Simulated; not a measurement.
# Sr2CrO4, r2SCAN: a self-consistent calculation at fixed positions

Program: an electronic-structure code (development build), plane waves with its own PAW datasets. The cell is a known structure type with other elements put in, at an estimated volume. It was generated, and needn't be a real material.

## Input

Lengths are in Å, energies in eV and positions fractional. Keys for the starting density, mixing and convergence are left out.

```yaml
crystal:
  lattice:
    - [0.0, 3.743383, 0.0]
    - [3.743383, 0.0, 0.0]
    - [1.871692, 1.871692, -6.176038]
  atoms:
    - { symbol: Sr, position: [0.356, 0.356, 0.288] }
    - { symbol: Sr, position: [0.644, 0.644, 0.712] }
    - { symbol: Cr, position: [0.0, 0.0, 0.0] }
    - { symbol: O, position: [0.5, 0.0, 0.0] }
    - { symbol: O, position: [0.0, 0.5, 0.0] }
    - { symbol: O, position: [0.157, 0.157, 0.686] }
    - { symbol: O, position: [0.843, 0.843, 0.314] }
kpoints:
  mp_grid: { grid: [5, 5, 3], shift: [0.0, 0.0, 0.0] }
magnetization:
  spin_polarized: false
scf:
  occupations: { method: fermi_dirac }
  lower_state_search: "off"
hamiltonian:
  pseudopotentials: { kind: paw }
  xc: r2scan
basis:
  ecutwfc: 500
```

## Result

- Free energy: -12775.6547 eV per cell, -1825.0935 eV per atom (its zero depends on the PAW datasets)
- Energy extrapolated to zero smearing: -12775.5803 eV per cell
- Valence electrons: 58
- k-points at the start of the run: 24
- Spin: not polarised

Electrons near each atom are the smooth valence density's integral over a sphere (radii in Å: Sr 1.40, Cr 1.40, O 0.95). The spheres may overlap, only waves up to 11 Å⁻¹ are summed, and the values aren't ionic charges.

| Atom | Electrons |
|---|---|
| Sr 1 | 8.16 |
| Sr 2 | 8.16 |
| Cr 3 | 14.97 |
| O 4 | 5.82 |
| O 5 | 5.82 |
| O 6 | 5.71 |
| O 7 | 5.71 |

Long-wave Fourier components of the smooth valence density, as its integral over the cell times exp(-iG·r), in electrons:

| h k l | d, Å | Re | Im |
|---|---|---|---|
| 0 0 1 | 6.176 | 15.5 | 0.00 |
| 0 1 1 | 3.583 | 8.77 | 0.00 |
| 1 0 0 | 3.583 | 8.77 | 0.00 |
| 1 0 1 | 3.583 | 8.77 | 0.00 |
| 0 1 0 | 3.583 | 8.77 | 0.00 |
| 0 0 2 | 3.088 | 3.47 | 0.00 |
| 0 1 2 | 2.770 | 7.87 | 0.00 |
| 0 1 -1 | 2.770 | 7.87 | 0.00 |
| 1 0 2 | 2.770 | 7.87 | 0.00 |
| 1 0 -1 | 2.770 | 7.87 | 0.00 |
| 1 1 1 | 2.647 | 16.5 | 0.00 |
| 1 -1 0 | 2.647 | 16.5 | 0.00 |
| 1 1 2 | 2.433 | -4.52 | 0.00 |
| 1 1 0 | 2.433 | -4.52 | 0.00 |

This state isn't known to be the ground state.
